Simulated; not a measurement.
# Mn2S2, r2SCAN0: a self-consistent calculation at fixed positions

Program: an electronic-structure code (development build), plane waves with its own PAW datasets. The cell is strained, with displaced atoms. It was generated, and needn't be a real material.

## Input

Lengths are in Å, energies in eV and positions fractional. Keys for the starting density, mixing and convergence are left out.

```yaml
crystal:
  lattice:
    - [-2.767844, 0.026109, 2.794042]
    - [2.751536, 0.051238, 2.777734]
    - [0.02513, 5.753595, 0.077347]
  atoms:
    - { symbol: Mn, position: [0.019568, 0.965728, 0.003458] }
    - { symbol: Mn, position: [0.509163, 0.518782, 0.504278] }
    - { symbol: S, position: [0.017215, 0.501715, 0.241603] }
    - { symbol: S, position: [0.528925, 0.009763, 0.737876] }
kpoints:
  mp_grid: { grid: [3, 3, 2], shift: [0, 0, 0] }
magnetization:
  spin_polarized: false
scf:
  occupations: { method: gaussian, width: 0.2049 }
hamiltonian:
  pseudopotentials: { kind: paw }
  xc: r2scan0
basis:
  ecutwfc: 500
```

## Result

The hybrid ran on the mesh above. Its free energy and density were then corrected to a 5×5×3 mesh, by adding the change that an r2SCAN run showed between the two meshes.

- Free energy: -9612.0604 eV per cell, -2403.0151 eV per atom (its zero depends on the PAW datasets)
- Valence electrons: 42
- k-points at the start of the run: 10
- Spin: not polarised

Electrons near each atom are the smooth valence density's integral over a sphere (radii in Å: Mn 1.40, S 1.32). The spheres may overlap, only waves up to 11 Å⁻¹ are summed, and the values aren't ionic charges.

| Atom | Electrons |
|---|---|
| Mn 1 | 14.18 |
| Mn 2 | 14.17 |
| S 3 | 5.41 |
| S 4 | 5.39 |

Long-wave Fourier components of the smooth valence density, as its integral over the cell times exp(-iG·r), in electrons:

| h k l | d, Å | Re | Im |
|---|---|---|---|
| 0 0 1 | 5.752 | -0.11 | 0.05 |
| 1 0 0 | 3.933 | -0.05 | -0.49 |
| 0 1 0 | 3.909 | -0.16 | 3.73 |
| 0 1 1 | 3.272 | 21.2 | 6.56 |
| 1 0 1 | 3.266 | 21.0 | -8.49 |
| 1 0 -1 | 3.227 | 22.7 | 4.35 |
| 0 1 -1 | 3.195 | 20.4 | -4.37 |
| 0 0 2 | 2.876 | 15.4 | -1.56 |
| 1 1 0 | 2.785 | 15.2 | -0.07 |
| 1 -1 0 | 2.760 | 14.7 | -2.17 |
| 1 1 1 | 2.534 | 0.02 | 2.56 |
| 1 -1 -1 | 2.497 | -0.33 | -3.70 |
| 1 1 -1 | 2.480 | 0.26 | 2.34 |
| 1 -1 1 | 2.479 | -0.60 | -3.52 |

This state isn't known to be the ground state.
